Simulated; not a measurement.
# Ge4Rh4Lu4, r2SCAN: a self-consistent calculation at fixed positions

Program: an electronic-structure code (development build), plane waves with its own PAW datasets. The cell is strained, with displaced atoms. It was generated, and needn't be a real material.

## Input

Lengths are in Å, energies in eV and positions fractional. Keys for the starting density, mixing and convergence are left out.

```yaml
crystal:
  lattice:
    - [6.439406, 0.102416, -0.113837]
    - [0.064101, 4.082642, -0.067845]
    - [-0.12663, -0.12058, 7.509962]
  atoms:
    - { symbol: Ge, position: [0.759942, 0.218762, 0.597928] }
    - { symbol: Ge, position: [0.687627, 0.739442, 0.104123] }
    - { symbol: Ge, position: [0.287364, 0.234518, 0.909428] }
    - { symbol: Ge, position: [0.211733, 0.738995, 0.413366] }
    - { symbol: Rh, position: [0.149016, 0.250058, 0.569734] }
    - { symbol: Rh, position: [0.328177, 0.722356, 0.038327] }
    - { symbol: Rh, position: [0.664867, 0.232762, 0.926574] }
    - { symbol: Rh, position: [0.847137, 0.741784, 0.435989] }
    - { symbol: Lu, position: [0.51022, 0.271423, 0.300488] }
    - { symbol: Lu, position: [0.964016, 0.758638, 0.80912] }
    - { symbol: Lu, position: [0.032246, 0.220616, 0.19696] }
    - { symbol: Lu, position: [0.467721, 0.751445, 0.703128] }
kpoints:
  mp_grid: { grid: [3, 5, 3], shift: [0.5, 0.5, 0.5] }
magnetization:
  spin_polarized: false
scf:
  occupations: { method: gaussian, width: 0.0163 }
  lower_state_search: "off"
hamiltonian:
  pseudopotentials: { kind: paw }
  xc: r2scan
basis:
  ecutwfc: 500
```

## Result

- Free energy: -101857.6709 eV per cell, -8488.1392 eV per atom (its zero depends on the PAW datasets)
- Energy extrapolated to zero smearing: -101857.6705 eV per cell
- Valence electrons: 224
- k-points at the start of the run: 23
- Spin: not polarised

Electrons near each atom are the smooth valence density's integral over a sphere (radii in Å: Ge 1.40, Rh 1.40, Lu 1.40). The spheres may overlap, only waves up to 11 Å⁻¹ are summed, and the values aren't ionic charges.

| Atom | Electrons |
|---|---|
| Ge 1 | 13.53 |
| Ge 2 | 13.55 |
| Ge 3 | 13.82 |
| Ge 4 | 13.63 |
| Rh 5 | 16.61 |
| Rh 6 | 16.83 |
| Rh 7 | 16.67 |
| Rh 8 | 16.62 |
| Lu 9 | 23.07 |
| Lu 10 | 23.05 |
| Lu 11 | 23.03 |
| Lu 12 | 23.14 |

Long-wave Fourier components of the smooth valence density, as the integral over the cell of the density times exp(-iG·r), in electrons:

| h k l | d, Å | Re | Im |
|---|---|---|---|
| 0 0 1 | 7.504 | 2.19 | 3.51 |
| 1 0 0 | 6.434 | -1.71 | -2.97 |
| 1 0 -1 | 4.968 | -8.15 | -0.11 |
| 1 0 1 | 4.805 | -12.0 | -2.38 |
| 0 1 0 | 4.080 | 2.48 | 0.62 |
| 0 0 2 | 3.752 | -9.36 | 4.24 |
| 0 1 -1 | 3.633 | 30.3 | -3.49 |
| 0 1 1 | 3.537 | -27.6 | 4.89 |
| 1 1 0 | 3.494 | 5.57 | 3.85 |
| 1 -1 0 | 3.398 | 7.61 | 2.01 |
| 1 0 -2 | 3.290 | 0.11 | -4.02 |
| 1 1 -1 | 3.224 | 1.75 | -2.38 |
| 2 0 0 | 3.217 | 12.5 | -1.13 |
| 1 0 2 | 3.195 | 4.57 | -2.68 |

This state isn't known to be the ground state.
